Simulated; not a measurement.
# Ga4Ni2Y2, PBE: a self-consistent calculation at fixed positions

Program: an electronic-structure code (development build), plane waves with its own PAW datasets. The cell is strained, with displaced atoms. It was generated, and needn't be a real material.

## Input

Lengths are in Å, energies in eV and positions fractional. Keys for the starting density, mixing and convergence are left out.

```yaml
crystal:
  lattice:
    - [4.12554, -0.02648, 0.080258]
    - [2.094981, -5.034216, 0.078428]
    - [-0.128614, 0.050456, -6.675156]
  atoms:
    - { symbol: Ga, position: [0.349843, 0.255147, 0.928792] }
    - { symbol: Ga, position: [0.647632, 0.704627, 0.460799] }
    - { symbol: Ga, position: [0.647234, 0.723519, 0.04635] }
    - { symbol: Ga, position: [0.31995, 0.267141, 0.570189] }
    - { symbol: Ni, position: [0.858093, 0.405346, 0.763597] }
    - { symbol: Ni, position: [0.196516, 0.60865, 0.253707] }
    - { symbol: "Y", position: [0.07872, 0.830297, 0.748808] }
    - { symbol: "Y", position: [0.93284, 0.141026, 0.24431] }
kpoints:
  mp_grid: { grid: [5, 4, 3], shift: [0.0, 0.5, 0.5] }
magnetization:
  spin_polarized: false
scf:
  occupations: { method: fermi_dirac }
  lower_state_search: "off"
hamiltonian:
  pseudopotentials: { kind: paw }
  xc: pbe
basis:
  ecutwfc: 420
```

## Result

- Free energy: -34512.9458 eV per cell, -4314.1182 eV per atom (its zero depends on the PAW datasets)
- Energy extrapolated to zero smearing: -34512.8846 eV per cell
- Valence electrons: 110
- k-points at the start of the run: 30
- Spin: not polarised

Electrons near each atom are the smooth valence density's integral over a sphere (radii in Å: Ga 1.40, Ni 1.38, Y 1.40). The spheres may overlap, only waves up to 11 Å⁻¹ are summed, and the values aren't ionic charges.

| Atom | Electrons |
|---|---|
| Ga 1 | 12.40 |
| Ga 2 | 12.18 |
| Ga 3 | 12.19 |
| Ga 4 | 12.30 |
| Ni 5 | 18.05 |
| Ni 6 | 17.68 |
| Y 7 | 8.98 |
| Y 8 | 8.94 |

Long-wave Fourier components of the smooth valence density, as its integral over the cell times exp(-iG·r), in electrons:

| h k l | d, Å | Re | Im |
|---|---|---|---|
| 0 0 1 | 6.671 | 1.14 | 3.88 |
| 0 1 0 | 5.020 | -23.5 | 1.46 |
| 0 1 -1 | 4.040 | -19.8 | 0.14 |
| 0 1 1 | 3.983 | 22.2 | -2.29 |
| 1 1 0 | 3.831 | -14.6 | -4.23 |
| 1 0 0 | 3.797 | 3.77 | -4.14 |
| 1 1 -1 | 3.383 | -13.6 | 9.90 |
| 1 0 -1 | 3.344 | 7.76 | -0.85 |
| 0 0 2 | 3.335 | -11.6 | 1.94 |
| 1 1 1 | 3.264 | 13.1 | -9.89 |
| 1 0 1 | 3.259 | -8.81 | 5.06 |
| 0 1 -2 | 2.797 | 9.90 | 4.52 |
| 0 1 2 | 2.759 | 13.0 | -0.37 |
| 1 2 0 | 2.614 | 8.93 | 10.2 |

This state isn't known to be the ground state.
